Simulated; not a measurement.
# Cu8BaAs4, RPBE: a self-consistent calculation at fixed positions

Program: an electronic-structure code (development build), plane waves with its own PAW datasets. The cell is strained, with displaced atoms. It was generated, and needn't be a real material.

## Input

Lengths are in Å, energies in eV and positions fractional. Keys for the starting density, mixing and convergence are left out.

```yaml
crystal:
  lattice:
    - [-0.000486, 0.001471, 3.837012]
    - [5.028078, -5.05658, 1.915929]
    - [5.044703, 5.07272, -1.917209]
  atoms:
    - { symbol: Cu, position: [0.365031, 0.648742, 0.388395] }
    - { symbol: Cu, position: [0.010029, 0.608273, 0.644425] }
    - { symbol: Cu, position: [0.621408, 0.346141, 0.611485] }
    - { symbol: Cu, position: [0.982435, 0.387315, 0.35608] }
    - { symbol: Cu, position: [0.671225, 0.536623, 0.888551] }
    - { symbol: Cu, position: [0.221248, 0.109388, 0.547116] }
    - { symbol: Cu, position: [0.323866, 0.457404, 0.113942] }
    - { symbol: Cu, position: [0.779227, 0.880513, 0.452637] }
    - { symbol: Ba, position: [0.009098, 0.003863, 0.005389] }
    - { symbol: As, position: [0.434992, 0.810036, 0.66932] }
    - { symbol: As, position: [0.240607, 0.326655, 0.812738] }
    - { symbol: As, position: [0.567639, 0.183526, 0.330734] }
    - { symbol: As, position: [0.755766, 0.671685, 0.18722] }
kpoints:
  mp_grid: { grid: [5, 3, 3], shift: [0.5, 0.5, 0.0] }
magnetization:
  spin_polarized: false
scf:
  occupations: { method: gaussian, width: 0.0214 }
  lower_state_search: "off"
hamiltonian:
  pseudopotentials: { kind: paw }
  xc: rpbe
basis:
  ecutwfc: 420
```

## Result

- Free energy: -78451.1843 eV per cell, -6034.7065 eV per atom (its zero depends on the PAW datasets)
- Energy extrapolated to zero smearing: -78451.1834 eV per cell
- Valence electrons: 222
- k-points at the start of the run: 23
- Spin: not polarised

Electrons near each atom are the smooth valence density's integral over a sphere (radii in Å: Cu 1.40, Ba 1.40, As 1.40). The spheres may overlap, only waves up to 11 Å⁻¹ are summed, and the values aren't ionic charges.

| Atom | Electrons |
|---|---|
| Cu 1 | 19.05 |
| Cu 2 | 18.99 |
| Cu 3 | 19.03 |
| Cu 4 | 18.97 |
| Cu 5 | 18.92 |
| Cu 6 | 18.94 |
| Cu 7 | 18.93 |
| Cu 8 | 18.97 |
| Ba 9 | 7.43 |
| As 10 | 14.49 |
| As 11 | 14.49 |
| As 12 | 14.49 |
| As 13 | 14.48 |

Long-wave Fourier components of the smooth valence density, as its integral over the cell times exp(-iG·r), in electrons:

| h k l | d, Å | Re | Im |
|---|---|---|---|
| 0 0 1 | 7.154 | -51.6 | -0.49 |
| 0 1 0 | 7.131 | -50.6 | -0.57 |
| 0 1 -1 | 5.065 | -23.4 | -0.76 |
| 0 1 1 | 5.036 | -19.2 | -1.20 |
| 1 0 0 | 3.589 | -14.2 | -0.50 |
| 1 1 -1 | 3.587 | -10.9 | -0.82 |
| 1 0 -1 | 3.586 | -11.3 | 0.62 |
| 1 1 0 | 3.585 | -15.5 | 0.04 |
| 0 0 2 | 3.577 | 5.43 | -0.31 |
| 0 2 0 | 3.566 | 3.36 | 0.13 |
| 0 1 -2 | 3.205 | 17.3 | 0.81 |
| 0 2 -1 | 3.199 | 32.8 | 0.62 |
| 0 1 2 | 3.190 | 28.8 | 0.03 |
| 0 2 1 | 3.184 | 20.3 | 0.57 |

This state isn't known to be the ground state.
